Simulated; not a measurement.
# Si2Mn2Ho, PBE: a self-consistent calculation at fixed positions

Program: an electronic-structure code (development build), plane waves with its own PAW datasets. The cell is a known structure type with other elements put in, then strained and with its atoms displaced. It was generated, and needn't be a real material.

## Input

Lengths are in Å, energies in eV and positions fractional. Keys for the starting density, mixing and convergence are left out.

```yaml
crystal:
  lattice:
    - [0.12633, 4.074336, 0.109584]
    - [3.818847, 0.12633, -0.002791]
    - [1.976308, 1.954319, -5.12338]
  atoms:
    - { symbol: Si, position: [0.354914, 0.374572, 0.243242] }
    - { symbol: Si, position: [0.618298, 0.605981, 0.764371] }
    - { symbol: Mn, position: [0.7418, 0.261311, 0.497739] }
    - { symbol: Mn, position: [0.237612, 0.775154, 0.488353] }
    - { symbol: Ho, position: [0.005685, 0.00643, 0.989198] }
kpoints:
  mp_grid: { grid: [5, 5, 4], shift: [0.0, 0.5, 0.0] }
magnetization:
  spin_polarized: false
scf:
  occupations: { method: fermi_dirac }
  lower_state_search: "off"
hamiltonian:
  pseudopotentials: { kind: paw }
  xc: pbe
basis:
  ecutwfc: 420
```

## Result

- Free energy: -20388.1987 eV per cell, -4077.6397 eV per atom (its zero depends on the PAW datasets)
- Energy extrapolated to zero smearing: -20387.7707 eV per cell
- Valence electrons: 59
- k-points at the start of the run: 51
- Spin: not polarised

Electrons near each atom are the smooth valence density's integral over a sphere (radii in Å: Si 1.40, Mn 1.40, Ho 1.40). The spheres may overlap, only waves up to 11 Å⁻¹ are summed, and the values aren't ionic charges.

| Atom | Electrons |
|---|---|
| Si 1 | 3.82 |
| Si 2 | 3.71 |
| Mn 3 | 14.77 |
| Mn 4 | 14.80 |
| Ho 5 | 18.98 |

Long-wave Fourier components of the smooth valence density, as the integral over the cell of the density times exp(-iG·r), in electrons:

| h k l | d, Å | Re | Im |
|---|---|---|---|
| 0 0 1 | 5.171 | -8.28 | 0.04 |
| 1 0 0 | 3.855 | 13.5 | -0.77 |
| 1 0 1 | 3.713 | 11.7 | 0.22 |
| 0 1 1 | 3.582 | 12.5 | 0.35 |
| 0 1 0 | 3.573 | 13.7 | -0.89 |
| 1 1 1 | 2.874 | -5.18 | 0.28 |
| 1 0 -1 | 2.703 | 14.0 | -1.17 |
| 1 -1 0 | 2.696 | -4.99 | -3.39 |
| 0 0 2 | 2.586 | 29.2 | 3.35 |
| 0 1 2 | 2.562 | 12.5 | 1.19 |
| 1 0 2 | 2.560 | 14.0 | 1.43 |
| 0 1 -1 | 2.552 | 11.3 | -0.98 |
| 1 1 0 | 2.551 | 30.5 | -1.85 |
| 1 1 2 | 2.474 | 29.8 | 1.37 |

This state isn't known to be the ground state. Spin polarisation was switched off, and a magnetic state may lie much lower.
